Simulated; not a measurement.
# Rh4Sr2B4, PBE: a self-consistent calculation at fixed positions

Program: an electronic-structure code (development build), plane waves with its own PAW datasets. The cell is strained, with displaced atoms. It was generated, and needn't be a real material.

## Input

Lengths are in Å, energies in eV and positions fractional. Keys for the starting density, mixing and convergence are left out.

```yaml
crystal:
  lattice:
    - [-0.061124, 4.895569, 3.004164]
    - [0.05645, -4.916484, 3.036987]
    - [5.387977, -0.056292, -3.02474]
  atoms:
    - { symbol: Rh, position: [0.330439, 0.342365, 0.732052] }
    - { symbol: Rh, position: [0.603344, 0.627336, 0.276866] }
    - { symbol: Rh, position: [0.379613, 0.876945, 0.768946] }
    - { symbol: Rh, position: [0.110215, 0.659824, 0.207701] }
    - { symbol: Sr, position: [0.987855, 0.976016, 0.015531] }
    - { symbol: Sr, position: [0.729341, 0.219755, 0.457665] }
    - { symbol: B, position: [0.286391, 0.630253, 0.98791] }
    - { symbol: B, position: [0.69385, 0.340664, 0.986678] }
    - { symbol: B, position: [0.352033, 0.541958, 0.490787] }
    - { symbol: B, position: [0.057466, 0.924977, 0.488657] }
kpoints:
  mp_grid: { grid: [4, 4, 4], shift: [0.5, 0.0, 0.0] }
magnetization:
  spin_polarized: false
scf:
  occupations: { method: fermi_dirac }
  lower_state_search: "off"
hamiltonian:
  pseudopotentials: { kind: paw }
  xc: pbe
basis:
  ecutwfc: 420
```

## Result

- Free energy: -33327.3553 eV per cell, -3332.7355 eV per atom (its zero depends on the PAW datasets)
- Energy extrapolated to zero smearing: -33327.2942 eV per cell
- Valence electrons: 100
- k-points at the start of the run: 32
- Spin: not polarised

Electrons near each atom are the smooth valence density's integral over a sphere (radii in Å: Rh 1.40, Sr 1.40, B 1.15). The spheres may overlap, only waves up to 11 Å⁻¹ are summed, and the values aren't ionic charges.

| Atom | Electrons |
|---|---|
| Rh 1 | 16.60 |
| Rh 2 | 16.45 |
| Rh 3 | 16.40 |
| Rh 4 | 16.77 |
| Sr 5 | 8.15 |
| Sr 6 | 8.10 |
| B 7 | 3.07 |
| B 8 | 2.78 |
| B 9 | 2.77 |
| B 10 | 2.90 |

Long-wave Fourier components of the smooth valence density, as its integral over the cell times exp(-iG·r), in electrons:

| h k l | d, Å | Re | Im |
|---|---|---|---|
| 0 0 1 | 5.384 | 1.70 | -2.08 |
| 1 -1 0 | 4.905 | 0.23 | -0.49 |
| 0 1 0 | 4.674 | -9.46 | 15.4 |
| 1 0 -1 | 4.656 | -13.0 | 9.50 |
| 0 1 -1 | 4.633 | -16.7 | -8.15 |
| 1 0 0 | 4.605 | -11.7 | -17.3 |
| 1 -1 -1 | 3.671 | 2.06 | -2.37 |
| 1 -1 1 | 3.583 | -3.80 | -2.46 |
| 1 1 -1 | 3.021 | -0.53 | 10.9 |
| 0 1 1 | 2.962 | 20.0 | 20.6 |
| 1 0 -2 | 2.961 | 25.1 | 27.3 |
| 0 1 -2 | 2.931 | 12.9 | -18.5 |
| 1 0 1 | 2.921 | 24.2 | -17.7 |
| 1 -2 0 | 2.800 | -10.9 | 9.06 |

This state isn't known to be the ground state.
